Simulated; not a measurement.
# In4As4Ca2, r2SCANh: a self-consistent calculation at fixed positions

Program: an electronic-structure code (development build), plane waves with its own PAW datasets. The cell matches entry 7707644 of the Crystallography Open Database, at 1.016 times its volume per atom.

## Input

Lengths are in Å, energies in eV and positions fractional. Keys for the starting density, mixing and convergence are left out.

```yaml
crystal:
  lattice:
    - [4.16955, 0.0, 0.0]
    - [-2.084775, 3.61094, 0.0]
    - [0.0, 0.0, 17.817233]
  atoms:
    - { symbol: In, position: [0.33333, 0.66667, 0.17198] }
    - { symbol: In, position: [0.66667, 0.33333, 0.67198] }
    - { symbol: In, position: [0.33333, 0.66667, 0.32802] }
    - { symbol: In, position: [0.66667, 0.33333, 0.82802] }
    - { symbol: As, position: [0.33333, 0.66667, 0.60362] }
    - { symbol: As, position: [0.66667, 0.33333, 0.10362] }
    - { symbol: As, position: [0.33333, 0.66667, 0.89638] }
    - { symbol: As, position: [0.66667, 0.33333, 0.39638] }
    - { symbol: Ca, position: [0.0, 0.0, 0.0] }
    - { symbol: Ca, position: [0.0, 0.0, 0.5] }
kpoints:
  mp_grid: { grid: [3, 3, 1], shift: [0, 0, 0] }
magnetization:
  spin_polarized: false
scf:
  occupations: { method: fermi_dirac }
hamiltonian:
  pseudopotentials: { kind: paw }
  xc: r2scanh
basis:
  ecutwfc: 500
```

## Result

The hybrid ran on the mesh above. Its free energy and density were then corrected to a 5×5×1 mesh, by adding the change that an r2SCAN run showed between the two meshes.

- Free energy: -45554.9864 eV per cell, -4555.4986 eV per atom (its zero depends on the PAW datasets)
- Valence electrons: 132
- k-points at the start of the run: 3
- Spin: not polarised

Electrons near each atom are the smooth valence density's integral over a sphere (radii in Å: In 1.40, As 1.40, Ca 1.40). The spheres may overlap, only waves up to 11 Å⁻¹ are summed, and the values aren't ionic charges.

| Atom | Electrons |
|---|---|
| In 1 | 11.46 |
| In 2 | 11.46 |
| In 3 | 11.46 |
| In 4 | 11.46 |
| As 5 | 14.21 |
| As 6 | 14.21 |
| As 7 | 14.21 |
| As 8 | 14.21 |
| Ca 9 | 8.38 |
| Ca 10 | 8.38 |

Long-wave Fourier components of the smooth valence density, as its integral over the cell times exp(-iG·r), in electrons:

| h k l | d, Å | Re | Im |
|---|---|---|---|
| 0 0 2 | 8.909 | 6.51 | 0.00 |
| 0 0 4 | 4.454 | -42.8 | 0.00 |
| 0 1 0 | 3.611 | -27.4 | 0.00 |
| 1 0 0 | 3.611 | -27.4 | 0.00 |
| 1 -1 0 | 3.611 | -27.4 | 0.00 |
| 0 1 1 | 3.539 | 2.76 | 0.00 |
| 0 1 -1 | 3.539 | -2.76 | 0.00 |
| 1 0 1 | 3.539 | -2.76 | 0.00 |
| 1 0 -1 | 3.539 | 2.76 | 0.00 |
| 1 -1 1 | 3.539 | 2.76 | 0.00 |
| 1 -1 -1 | 3.539 | -2.76 | 0.00 |
| 0 1 2 | 3.346 | 15.6 | 0.00 |
| 0 1 -2 | 3.346 | 15.6 | 0.00 |
| 1 0 2 | 3.346 | 15.6 | 0.00 |

This state isn't known to be the ground state.
